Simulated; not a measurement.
# Co4Fe4, a composed functional +U: a self-consistent calculation at fixed positions

Program: an electronic-structure code (development build), plane waves with its own PAW datasets. The cell is strained, with displaced atoms. It was generated, and needn't be a real material.

## Input

Lengths are in Å, energies in eV and positions fractional. Keys for the starting density, mixing and convergence are left out.

```yaml
crystal:
  lattice:
    - [2.883477, 2.907521, -2.884731]
    - [-2.836038, 2.847885, 2.872533]
    - [2.8351, 0.01762, 2.853974]
  atoms:
    - { symbol: Co, position: [0.940494, 0.002769, 0.948115] }
    - { symbol: Co, position: [0.539923, 0.487229, 0.031142] }
    - { symbol: Co, position: [0.798943, 0.290973, 0.520749] }
    - { symbol: Co, position: [0.197224, 0.71151, 0.427635] }
    - { symbol: Fe, position: [0.226145, 0.241517, 0.504005] }
    - { symbol: Fe, position: [0.753149, 0.699762, 0.445285] }
    - { symbol: Fe, position: [0.465296, 0.066093, 0.997855] }
    - { symbol: Fe, position: [0.011841, 0.537307, 0.931755] }
kpoints:
  mp_grid: { grid: [4, 4, 5], shift: [0.5, 0.0, 0.0] }
magnetization:
  spin_polarized: false
scf:
  occupations: { method: fermi_dirac }
  lower_state_search: "off"
hamiltonian:
  pseudopotentials: { kind: paw }
  xc:
    exchange: { pbe: { weight: 1.0, kappa: 0.71, mu: 0.1586 } }
    correlation: lda
  hubbard:
    projectors: all-electron-ortho-atomic
    sites: [{ species: Fe, l: d, u_eff: 1.94 }]
basis:
  ecutwfc: 420
```

## Result

- Free energy: -38449.2669 eV per cell, -4806.1584 eV per atom (its zero depends on the PAW datasets)
- Energy extrapolated to zero smearing: -38448.9153 eV per cell
- Valence electrons: 132
- k-points at the start of the run: 40
- Spin: not polarised

Electrons near each atom are the smooth valence density's integral over a sphere (radii in Å: Co 1.39, Fe 1.40). The spheres may overlap, only waves up to 11 Å⁻¹ are summed, and the values aren't ionic charges.

| Atom | Electrons |
|---|---|
| Co 1 | 16.86 |
| Co 2 | 17.38 |
| Co 3 | 17.31 |
| Co 4 | 17.05 |
| Fe 5 | 15.96 |
| Fe 6 | 16.40 |
| Fe 7 | 16.10 |
| Fe 8 | 16.32 |

Eigenvalues of the Hubbard occupation matrices (for one spin):

- Fe 5 3d: 0.67 0.68 0.70 0.72 0.73
- Fe 6 3d: 0.67 0.68 0.69 0.71 0.76
- Fe 7 3d: 0.65 0.67 0.70 0.73 0.75
- Fe 8 3d: 0.67 0.68 0.69 0.70 0.77

Long-wave Fourier components of the smooth valence density, as its integral over the cell times exp(-iG·r), in electrons:

| h k l | d, Å | Re | Im |
|---|---|---|---|
| 1 0 0 | 4.727 | 11.5 | 5.39 |
| 0 1 0 | 4.662 | -11.6 | -4.42 |
| 1 -1 0 | 4.057 | 0.15 | -12.8 |
| 0 0 1 | 4.023 | 0.12 | -1.04 |
| 1 0 1 | 3.068 | -14.4 | 13.1 |
| 0 1 1 | 3.062 | 18.6 | 3.00 |
| 1 0 -1 | 3.058 | -8.04 | -5.96 |
| 0 1 -1 | 3.029 | -1.15 | -5.30 |
| 1 1 0 | 2.877 | 1.15 | 2.37 |
| 1 -1 -1 | 2.866 | 8.64 | -2.13 |
| 1 -1 1 | 2.847 | 2.03 | -7.78 |
| 2 -1 0 | 2.462 | -7.23 | 20.0 |
| 1 -2 0 | 2.434 | 1.76 | 6.23 |
| 2 0 0 | 2.364 | -0.51 | 1.92 |

This state isn't known to be the ground state.
